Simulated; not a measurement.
# I8La2Rh2, a composed functional: a self-consistent calculation at fixed positions

Program: an electronic-structure code (development build), plane waves with its own PAW datasets. The cell is a known structure type with other elements put in, at an estimated volume. It was generated, and needn't be a real material.

## Input

Lengths are in Å, energies in eV and positions fractional. Keys for the starting density, mixing and convergence are left out.

```yaml
crystal:
  lattice:
    - [-1.59651295, 0.0, 8.10006509]
    - [7.14132665, 0.0, 0.0]
    - [2.77240685, 7.14277544, 4.05003254]
  atoms:
    - { symbol: I, position: [0.2579, 0.4938, 0.8744] }
    - { symbol: I, position: [0.8677, 0.1318, 0.8744] }
    - { symbol: I, position: [0.7421, 0.5062, 0.1256] }
    - { symbol: I, position: [0.1323, 0.8682, 0.1256] }
    - { symbol: I, position: [0.79971, 0.70931, 0.64478] }
    - { symbol: I, position: [0.55551, 0.14591, 0.64478] }
    - { symbol: I, position: [0.20029, 0.29069, 0.35522] }
    - { symbol: I, position: [0.44449, 0.85409, 0.35522] }
    - { symbol: La, position: [0.4991, 0.7491, 0.0018] }
    - { symbol: La, position: [0.5009, 0.2509, 0.9982] }
    - { symbol: Rh, position: [0.1351, 0.8851, 0.7298] }
    - { symbol: Rh, position: [0.8649, 0.1149, 0.2702] }
kpoints:
  mp_grid: { grid: [3, 3, 3], shift: [0.5, 0.5, 0.5] }
magnetization:
  spin_polarized: false
scf:
  occupations: { method: fermi_dirac, width: 0.0829 }
  lower_state_search: "off"
hamiltonian:
  pseudopotentials: { kind: paw }
  xc: { exchange: { rpw86: 0.17, slater: 0.83 }, correlation: pbe }
basis:
  ecutwfc: 420
```

## Result

- Free energy: -83386.8350 eV per cell, -6948.9029 eV per atom (its zero depends on the PAW datasets)
- Energy extrapolated to zero smearing: -83386.6058 eV per cell
- Valence electrons: 192
- k-points at the start of the run: 10
- Spin: not polarised

Electrons near each atom are the smooth valence density's integral over a sphere (radii in Å: I 1.40, La 1.40, Rh 1.40). The spheres may overlap, only waves up to 11 Å⁻¹ are summed, and the values aren't ionic charges.

| Atom | Electrons |
|---|---|
| I 1 | 15.04 |
| I 2 | 15.04 |
| I 3 | 15.04 |
| I 4 | 15.04 |
| I 5 | 15.01 |
| I 6 | 15.01 |
| I 7 | 15.01 |
| I 8 | 15.01 |
| La 9 | 8.21 |
| La 10 | 8.21 |
| Rh 11 | 15.63 |
| Rh 12 | 15.63 |

Long-wave Fourier components of the smooth valence density, as its integral over the cell times exp(-iG·r), in electrons:

| h k l | d, Å | Re | Im |
|---|---|---|---|
| 0 0 1 | 7.143 | 19.2 | 0.00 |
| 1 0 0 | 7.046 | 2.63 | 0.00 |
| 1 0 1 | 7.046 | 2.63 | 0.00 |
| 0 1 0 | 6.291 | 23.5 | 0.00 |
| 0 1 1 | 6.291 | -23.5 | 0.00 |
| 1 -1 1 | 4.546 | 12.3 | 0.00 |
| 1 -1 -1 | 4.546 | -12.3 | 0.00 |
| 1 0 2 | 4.105 | 8.12 | 0.00 |
| 1 0 -1 | 4.105 | 8.12 | 0.00 |
| 2 0 1 | 4.050 | 1.12 | 0.00 |
| 1 1 2 | 4.015 | -18.5 | 0.00 |
| 1 1 0 | 4.015 | 18.5 | 0.00 |
| 0 1 2 | 3.938 | 6.84 | 0.00 |
| 0 1 -1 | 3.938 | -6.84 | 0.00 |

This state isn't known to be the ground state.
